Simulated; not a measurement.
# Si2CaNi2, r2SCAN: a self-consistent calculation at fixed positions

Program: an electronic-structure code (development build), plane waves with its own PAW datasets. The cell is a known structure type with other elements put in, then strained and with its atoms displaced. It was generated, and needn't be a real material.

## Input

Lengths are in Å, energies in eV and positions fractional. Keys for the starting density, mixing and convergence are left out.

```yaml
crystal:
  lattice:
    - [0.009805, 4.077232, -0.019022]
    - [3.999946, 0.009805, 0.032577]
    - [1.964557, 2.06706, -4.991573]
  atoms:
    - { symbol: Si, position: [0.3744, 0.413695, 0.215313] }
    - { symbol: Si, position: [0.607359, 0.638683, 0.753436] }
    - { symbol: Ca, position: [0.956721, 0.986189, 0.033441] }
    - { symbol: Ni, position: [0.785046, 0.275573, 0.540126] }
    - { symbol: Ni, position: [0.338657, 0.768139, 0.521911] }
kpoints:
  mp_grid: { grid: [5, 5, 4], shift: [0.5, 0.5, 0.5] }
magnetization:
  spin_polarized: false
scf:
  occupations: { method: cold, width: 0.0125 }
  lower_state_search: "off"
hamiltonian:
  pseudopotentials: { kind: paw }
  xc: r2scan
basis:
  ecutwfc: 500
```

## Result

- Free energy: -14791.8428 eV per cell, -2958.3686 eV per atom (its zero depends on the PAW datasets)
- Energy extrapolated to zero smearing: -14791.8428 eV per cell
- Valence electrons: 54
- k-points at the start of the run: 50
- Spin: not polarised

Electrons near each atom are the smooth valence density's integral over a sphere (radii in Å: Si 1.40, Ca 1.40, Ni 1.38). The spheres may overlap, only waves up to 11 Å⁻¹ are summed, and the values aren't ionic charges.

| Atom | Electrons |
|---|---|
| Si 1 | 3.46 |
| Si 2 | 4.17 |
| Ca 3 | 8.53 |
| Ni 4 | 17.78 |
| Ni 5 | 17.86 |

Long-wave Fourier components of the smooth valence density, as its integral over the cell times exp(-iG·r), in electrons:

| h k l | d, Å | Re | Im |
|---|---|---|---|
| 0 0 1 | 4.998 | -23.4 | 4.70 |
| 1 0 1 | 3.788 | 6.78 | -1.87 |
| 1 0 0 | 3.763 | -0.96 | 3.57 |
| 0 1 0 | 3.734 | 3.21 | 1.13 |
| 0 1 1 | 3.693 | 6.24 | -1.43 |
| 1 1 1 | 2.862 | -12.7 | 18.4 |
| 1 -1 0 | 2.848 | -18.3 | 7.95 |
| 1 0 2 | 2.592 | 4.51 | 0.50 |
| 0 1 -1 | 2.581 | 4.47 | 1.22 |
| 1 0 -1 | 2.568 | 10.5 | 1.21 |
| 0 1 2 | 2.540 | 2.21 | 0.22 |
| 0 0 2 | 2.499 | 25.9 | -11.5 |
| 1 -1 1 | 2.494 | 26.8 | -10.6 |
| 1 1 0 | 2.489 | 25.5 | -10.7 |

This state isn't known to be the ground state.
